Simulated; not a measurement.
# CsGdS2, a composed functional: a self-consistent calculation at fixed positions

Program: an electronic-structure code (development build), plane waves with its own PAW datasets. The cell is strained, with displaced atoms. It was generated, and needn't be a real material.

## Input

Lengths are in Å, energies in eV and positions fractional. Keys for the starting density, mixing and convergence are left out.

```yaml
crystal:
  lattice:
    - [2.106507, 3.575276, 0.062396]
    - [-2.060917, 3.548955, -0.025035]
    - [-1.905941, 1.216191, 7.841588]
  atoms:
    - { symbol: Cs, position: [0.12237, 0.874621, 0.019576] }
    - { symbol: Gd, position: [0.57299, 0.048022, 0.524618] }
    - { symbol: S, position: [0.235579, 0.468323, 0.7385] }
    - { symbol: S, position: [0.745084, 0.564144, 0.27874] }
kpoints:
  mp_grid: { grid: [5, 5, 3], shift: [0.5, 0.5, 0.5] }
magnetization:
  spin_polarized: false
scf:
  occupations: { method: fermi_dirac }
  lower_state_search: "off"
hamiltonian:
  pseudopotentials: { kind: paw }
  xc: { exchange: { rpbe: 0.46, slater: 0.54 }, correlation: lyp }
basis:
  ecutwfc: 420
```

## Result

- Free energy: -16480.2479 eV per cell, -4120.0620 eV per atom (its zero depends on the PAW datasets)
- Energy extrapolated to zero smearing: -16479.8012 eV per cell
- Valence electrons: 39
- k-points at the start of the run: 38
- Spin: not polarised

Electrons near each atom are the smooth valence density's integral over a sphere (radii in Å: Cs 1.40, Gd 1.40, S 1.32). The spheres may overlap, only waves up to 11 Å⁻¹ are summed, and the values aren't ionic charges.

| Atom | Electrons |
|---|---|
| Cs 1 | 6.76 |
| Gd 2 | 15.72 |
| S 3 | 5.32 |
| S 4 | 5.26 |

Long-wave Fourier components of the smooth valence density, as its integral over the cell times exp(-iG·r), in electrons:

| h k l | d, Å | Re | Im |
|---|---|---|---|
| 0 0 1 | 7.873 | -9.98 | 1.63 |
| 0 0 2 | 3.937 | 9.06 | -4.15 |
| 1 0 0 | 3.596 | -7.57 | 2.47 |
| 0 1 1 | 3.519 | -4.60 | 7.21 |
| 1 1 0 | 3.517 | -6.79 | 8.34 |
| 0 1 0 | 3.453 | 7.55 | -0.10 |
| 1 1 1 | 3.420 | 5.01 | -9.08 |
| 1 0 -1 | 3.416 | 7.63 | -6.50 |
| 1 0 1 | 3.142 | 16.7 | -8.78 |
| 1 1 -1 | 3.036 | 17.2 | -5.53 |
| 0 1 2 | 3.017 | 15.7 | -5.39 |
| 0 1 -1 | 2.895 | -9.17 | 3.74 |
| 1 1 2 | 2.858 | 0.47 | 7.90 |
| 1 0 -2 | 2.814 | -6.48 | 0.39 |

This state isn't known to be the ground state.
